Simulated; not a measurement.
# Ni4Si2O8, PBE +U: a self-consistent calculation at fixed positions

Program: an electronic-structure code (development build), plane waves with its own PAW datasets. The cell matches entry 9005820 of the Crystallography Open Database, at 0.961 times its volume per atom.

## Input

Lengths are in Å, energies in eV and positions fractional. Keys for the starting density, mixing and convergence are left out.

```yaml
crystal:
  lattice:
    - [0.0, 3.99069592, 3.99069592]
    - [3.99069592, 0.0, 3.99069592]
    - [3.99069592, 3.99069592, 0.0]
  atoms:
    - { symbol: Ni, position: [0.625, 0.625, 0.625] }
    - { symbol: Ni, position: [0.125, 0.625, 0.625] }
    - { symbol: Ni, position: [0.625, 0.625, 0.125] }
    - { symbol: Ni, position: [0.625, 0.125, 0.625] }
    - { symbol: Si, position: [0.0, 0.0, 0.0] }
    - { symbol: Si, position: [0.25, 0.25, 0.25] }
    - { symbol: O, position: [0.3685, 0.3685, 0.3685] }
    - { symbol: O, position: [0.3555, 0.8815, 0.8815] }
    - { symbol: O, position: [0.3685, 0.3685, 0.8945] }
    - { symbol: O, position: [0.8815, 0.3555, 0.8815] }
    - { symbol: O, position: [0.8945, 0.3685, 0.3685] }
    - { symbol: O, position: [0.8815, 0.8815, 0.8815] }
    - { symbol: O, position: [0.3685, 0.8945, 0.3685] }
    - { symbol: O, position: [0.8815, 0.8815, 0.3555] }
kpoints:
  mp_grid: { grid: [4, 4, 4], shift: [0.0, 0.0, 0.0] }
magnetization:
  spin_polarized: true
scf:
  occupations: { method: fermi_dirac }
hamiltonian:
  pseudopotentials: { kind: paw }
  xc: pbe
  hubbard:
    projectors: all-electron-ortho-atomic
    sites: [{ species: Ni, l: d, u_eff: 3.3 }]
basis:
  ecutwfc: 420
```

## Result

- Free energy: -29168.5224 eV per cell, -2083.4659 eV per atom (its zero depends on the PAW datasets)
- Energy extrapolated to zero smearing: -29168.5224 eV per cell
- Valence electrons: 128
- k-points at the start of the run: 36 (the crystal's symmetry wasn't imposed)
- Spin: collinear
- Total spin moment of the cell: about 8.0 μB

Electrons near each atom are the smooth valence density's integral over a sphere (radii in Å: Ni 1.38, Si 1.40, O 0.95). The spheres may overlap, only waves up to 11 Å⁻¹ are summed, and the values aren't ionic charges. The spin moments are the program's own, from other spheres that don't overlap.

| Atom | Electrons | Spin moment, μB |
|---|---|---|
| Ni 1 | 17.80 | 1.64 |
| Ni 2 | 17.80 | 1.64 |
| Ni 3 | 17.80 | 1.64 |
| Ni 4 | 17.80 | 1.64 |
| Si 5 | 7.03 | 0.01 |
| Si 6 | 7.03 | 0.01 |
| O 7 | 5.89 | 0.13 |
| O 8 | 5.89 | 0.13 |
| O 9 | 5.89 | 0.13 |
| O 10 | 5.89 | 0.13 |
| O 11 | 5.89 | 0.13 |
| O 12 | 5.89 | 0.13 |
| O 13 | 5.89 | 0.13 |
| O 14 | 5.89 | 0.13 |

Long-wave Fourier components of the smooth valence density, as its integral over the cell times exp(-iG·r), in electrons:

| h k l | d, Å | Re | Im |
|---|---|---|---|
| 0 0 1 | 4.608 | -18.1 | 18.1 |
| 0 1 0 | 4.608 | -18.1 | 18.1 |
| 1 0 0 | 4.608 | -18.1 | 18.1 |
| 1 1 1 | 4.608 | -18.1 | -18.1 |
| 0 1 -1 | 2.822 | 1.69 | 0.00 |
| 1 0 -1 | 2.822 | 1.69 | 0.00 |
| 1 1 2 | 2.822 | 1.69 | 0.00 |
| 1 2 1 | 2.822 | 1.69 | 0.00 |
| 1 -1 0 | 2.822 | 1.69 | 0.00 |
| 2 1 1 | 2.822 | 1.69 | 0.00 |
| 0 1 2 | 2.406 | 17.8 | 17.8 |
| 0 2 1 | 2.406 | 17.8 | 17.8 |
| 1 0 2 | 2.406 | 17.8 | 17.8 |
| 1 1 -1 | 2.406 | 17.8 | -17.8 |

This state isn't known to be the ground state.
